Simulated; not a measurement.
# P2Cs2O2, LDA with spin-orbit coupling: a self-consistent calculation at fixed positions

Program: an electronic-structure code (development build), plane waves with its own PAW datasets. The cell is a known structure type with other elements put in, at an estimated volume. It was generated, and needn't be a real material.

## Input

Lengths are in Å, energies in eV and positions fractional. Keys for the starting density, mixing and convergence are left out.

```yaml
crystal:
  lattice:
    - [4.20559, 0.0, 0.0]
    - [0.0, 4.20559, 0.0]
    - [0.0, 0.0, 8.585102]
  atoms:
    - { symbol: P, position: [0.0, 0.5, 0.15] }
    - { symbol: P, position: [0.5, 0.0, 0.85] }
    - { symbol: Cs, position: [0.0, 0.5, 0.655] }
    - { symbol: Cs, position: [0.5, 0.0, 0.345] }
    - { symbol: O, position: [0.0, 0.0, 0.0] }
    - { symbol: O, position: [0.5, 0.5, 0.0] }
kpoints:
  mp_grid: { grid: [4, 4, 2], shift: [0.5, 0.5, 0.0] }
magnetization:
  noncollinear: true
  spin_orbit: true
scf:
  occupations: { method: fermi_dirac }
hamiltonian:
  pseudopotentials: { kind: paw_fr }
  xc: lda
basis:
  ecutwfc: 420
```

## Result

- Free energy: -13573.2972 eV per cell, -2262.2162 eV per atom (its zero depends on the PAW datasets)
- Energy extrapolated to zero smearing: -13573.2313 eV per cell
- Valence electrons: 40
- k-points at the start of the run: 6
- Spin: spinor wavefunctions, with every site's spin moment under 0.01 μB

Electrons near each atom are the smooth valence density's integral over a sphere (radii in Å: P 1.39, Cs 1.40, O 0.95). The spheres may overlap, only waves up to 11 Å⁻¹ are summed, and the values aren't ionic charges.

| Atom | Electrons |
|---|---|
| P 1 | 3.84 |
| P 2 | 3.84 |
| Cs 3 | 6.68 |
| Cs 4 | 6.68 |
| O 5 | 5.27 |
| O 6 | 5.27 |

Long-wave Fourier components of the smooth valence density, as its integral over the cell times exp(-iG·r), in electrons:

| h k l | d, Å | Re | Im |
|---|---|---|---|
| 0 0 1 | 8.585 | 8.33 | 0.00 |
| 0 0 2 | 4.293 | 4.69 | 0.00 |
| 0 1 1 | 3.777 | 0.00 | -3.01 |
| 0 1 -1 | 3.777 | 0.00 | 3.01 |
| 1 0 1 | 3.777 | 0.00 | 3.01 |
| 1 0 -1 | 3.777 | 0.00 | -3.01 |
| 0 1 2 | 3.004 | 0.00 | 8.56 |
| 0 1 -2 | 3.004 | 0.00 | -8.56 |
| 1 0 2 | 3.004 | 0.00 | -8.56 |
| 1 0 -2 | 3.004 | 0.00 | 8.56 |
| 1 1 0 | 2.974 | -0.34 | 0.00 |
| 1 -1 0 | 2.974 | -0.34 | 0.00 |
| 0 0 3 | 2.862 | 10.8 | 0.00 |
| 1 1 1 | 2.810 | 9.73 | 0.00 |

This state isn't known to be the ground state.
